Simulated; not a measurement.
# In4Lu4Ni4Rh, PBE: a self-consistent calculation at fixed positions

Program: an electronic-structure code (development build), plane waves with its own PAW datasets. The cell is a crystal's, with a point defect. It was generated, and needn't be a real material.

## Input

Lengths are in Å, energies in eV and positions fractional. Keys for the starting density, mixing and convergence are left out.

```yaml
crystal:
  lattice:
    - [-6.2451, -0.007052, -0.130893]
    - [0.130893, 0.079557, 6.173456]
    - [3.195048, 6.334338, 3.231731]
  atoms:
    - { symbol: In, position: [0.967369, 0.018328, 0.989368] }
    - { symbol: In, position: [0.495226, 0.499309, 0.000542] }
    - { symbol: In, position: [0.756099, 0.750773, 0.515373] }
    - { symbol: In, position: [0.261033, 0.212529, 0.506095] }
    - { symbol: Lu, position: [0.746402, 0.248362, 0.50283] }
    - { symbol: Lu, position: [0.250806, 0.742599, 0.515005] }
    - { symbol: Lu, position: [0.990176, 0.501867, 0.985202] }
    - { symbol: Lu, position: [0.49033, 0.993452, 0.003802] }
    - { symbol: Ni, position: [0.863076, 0.153761, 0.246385] }
    - { symbol: Ni, position: [0.383372, 0.629481, 0.227835] }
    - { symbol: Ni, position: [0.630809, 0.864578, 0.761141] }
    - { symbol: Ni, position: [0.128884, 0.376151, 0.763007] }
    - { symbol: Rh, position: [0.357062, 0.134015, 0.263311] }
kpoints:
  mp_grid: { grid: [3, 4, 3], shift: [0.0, 0.0, 0.5] }
magnetization:
  spin_polarized: false
scf:
  occupations: { method: fermi_dirac }
  lower_state_search: "off"
hamiltonian:
  pseudopotentials: { kind: paw }
  xc: pbe
basis:
  ecutwfc: 420
```

## Result

- Free energy: -111086.3849 eV per cell, -8545.1065 eV per atom (its zero depends on the PAW datasets)
- Energy extrapolated to zero smearing: -111086.2096 eV per cell
- Valence electrons: 241
- k-points at the start of the run: 19
- Spin: not polarised

Electrons near each atom are the smooth valence density's integral over a sphere (radii in Å: In 1.40, Lu 1.40, Ni 1.38, Rh 1.40). The spheres may overlap, only waves up to 11 Å⁻¹ are summed, and the values aren't ionic charges.

| Atom | Electrons |
|---|---|
| In 1 | 11.71 |
| In 2 | 11.85 |
| In 3 | 11.70 |
| In 4 | 11.83 |
| Lu 5 | 23.10 |
| Lu 6 | 23.06 |
| Lu 7 | 23.16 |
| Lu 8 | 23.06 |
| Ni 9 | 17.81 |
| Ni 10 | 17.78 |
| Ni 11 | 17.93 |
| Ni 12 | 17.86 |
| Rh 13 | 16.60 |

Long-wave Fourier components of the smooth valence density, as its integral over the cell times exp(-iG·r), in electrons:

| h k l | d, Å | Re | Im |
|---|---|---|---|
| 0 0 1 | 6.290 | 4.06 | -8.76 |
| 0 1 1 | 5.595 | -20.0 | -8.70 |
| 1 0 -1 | 5.594 | 9.41 | -12.6 |
| 1 0 0 | 5.588 | -11.7 | -7.98 |
| 0 1 0 | 5.483 | 8.65 | -11.6 |
| 1 -1 -1 | 4.482 | 13.9 | 8.70 |
| 1 1 0 | 4.297 | -13.4 | -5.21 |
| 1 -1 -2 | 3.684 | -43.8 | -47.9 |
| 1 -1 0 | 3.617 | -41.1 | 45.4 |
| 1 1 1 | 3.576 | -42.9 | -48.4 |
| 1 1 -1 | 3.521 | -35.6 | 43.7 |
| 0 1 2 | 3.509 | 3.71 | 9.90 |
| 1 0 -2 | 3.483 | 9.62 | 2.07 |
| 1 0 1 | 3.478 | -7.44 | 12.6 |

This state isn't known to be the ground state.
